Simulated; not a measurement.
# Pb3O8V2, r2SCAN: a self-consistent calculation at fixed positions

Program: an electronic-structure code (development build), plane waves with its own PAW datasets. The cell is strained, with displaced atoms. It was generated, and needn't be a real material.

## Input

Lengths are in Å, energies in eV and positions fractional. Keys for the starting density, mixing and convergence are left out.

```yaml
crystal:
  lattice:
    - [7.72586103, 0.12121963, 0.02273572]
    - [5.45116104, 5.79025149, 0.06127443]
    - [5.41459489, 2.46388889, 5.18676338]
  atoms:
    - { symbol: Pb, position: [0.98834158, 0.01593957, 0.00330018] }
    - { symbol: O, position: [0.32437759, 0.34666072, 0.33309311] }
    - { symbol: O, position: [0.65827921, 0.67713728, 0.66950589] }
    - { symbol: O, position: [0.27323953, 0.29332744, 0.74756976] }
    - { symbol: O, position: [0.74537582, 0.27795927, 0.28529225] }
    - { symbol: O, position: [0.27289745, 0.7534693, 0.29003856] }
    - { symbol: O, position: [0.69896356, 0.72847244, 0.26216241] }
    - { symbol: O, position: [0.71848861, 0.2513644, 0.71102246] }
    - { symbol: O, position: [0.27490245, 0.69804255, 0.71274489] }
    - { symbol: Pb, position: [0.20238636, 0.20977464, 0.21027337] }
    - { symbol: Pb, position: [0.79032989, 0.79429006, 0.78501443] }
    - { symbol: V, position: [0.40919102, 0.41520295, 0.40842458] }
    - { symbol: V, position: [0.58949629, 0.5780842, 0.59436415] }
kpoints:
  mp_grid: { grid: [4, 4, 4], shift: [0.5, 0.5, 0.5] }
magnetization:
  spin_polarized: false
scf:
  occupations: { method: fermi_dirac, width: 0.013 }
  lower_state_search: "off"
hamiltonian:
  pseudopotentials: { kind: paw }
  xc: r2scan
basis:
  ecutwfc: 500
```

## Result

- Free energy: -46148.6863 eV per cell, -3549.8989 eV per atom (its zero depends on the PAW datasets)
- Energy extrapolated to zero smearing: -46148.6863 eV per cell
- Valence electrons: 116
- k-points at the start of the run: 32
- Spin: not polarised

Electrons near each atom are the smooth valence density's integral over a sphere (radii in Å: Pb 1.40, O 0.95, V 1.40). The spheres may overlap, only waves up to 11 Å⁻¹ are summed, and the values aren't ionic charges.

| Atom | Electrons |
|---|---|
| Pb 1 | 11.57 |
| O 2 | 5.78 |
| O 3 | 5.69 |
| O 4 | 5.65 |
| O 5 | 5.69 |
| O 6 | 5.64 |
| O 7 | 5.67 |
| O 8 | 5.69 |
| O 9 | 5.79 |
| Pb 10 | 11.60 |
| Pb 11 | 11.61 |
| V 12 | 14.94 |
| V 13 | 15.28 |

Long-wave Fourier components of the smooth valence density, as its integral over the cell times exp(-iG·r), in electrons:

| h k l | d, Å | Re | Im |
|---|---|---|---|
| 1 1 1 | 7.014 | -4.72 | -1.35 |
| 0 1 0 | 5.163 | -12.9 | -1.09 |
| 0 0 1 | 5.152 | -13.4 | 0.10 |
| 1 0 0 | 5.084 | -12.5 | 0.40 |
| 0 1 1 | 4.810 | 7.91 | -2.81 |
| 1 1 0 | 4.713 | 8.64 | -0.07 |
| 1 0 1 | 4.664 | 6.75 | -0.71 |
| 1 2 1 | 3.787 | -5.22 | -1.19 |
| 1 1 2 | 3.753 | -5.02 | -0.76 |
| 2 1 1 | 3.656 | -5.75 | -1.09 |
| 2 2 2 | 3.507 | -20.2 | -2.20 |
| 1 2 2 | 3.363 | 31.3 | 1.38 |
| 2 2 1 | 3.279 | 31.3 | 0.60 |
| 2 1 2 | 3.243 | 31.7 | 1.26 |

This state isn't known to be the ground state.
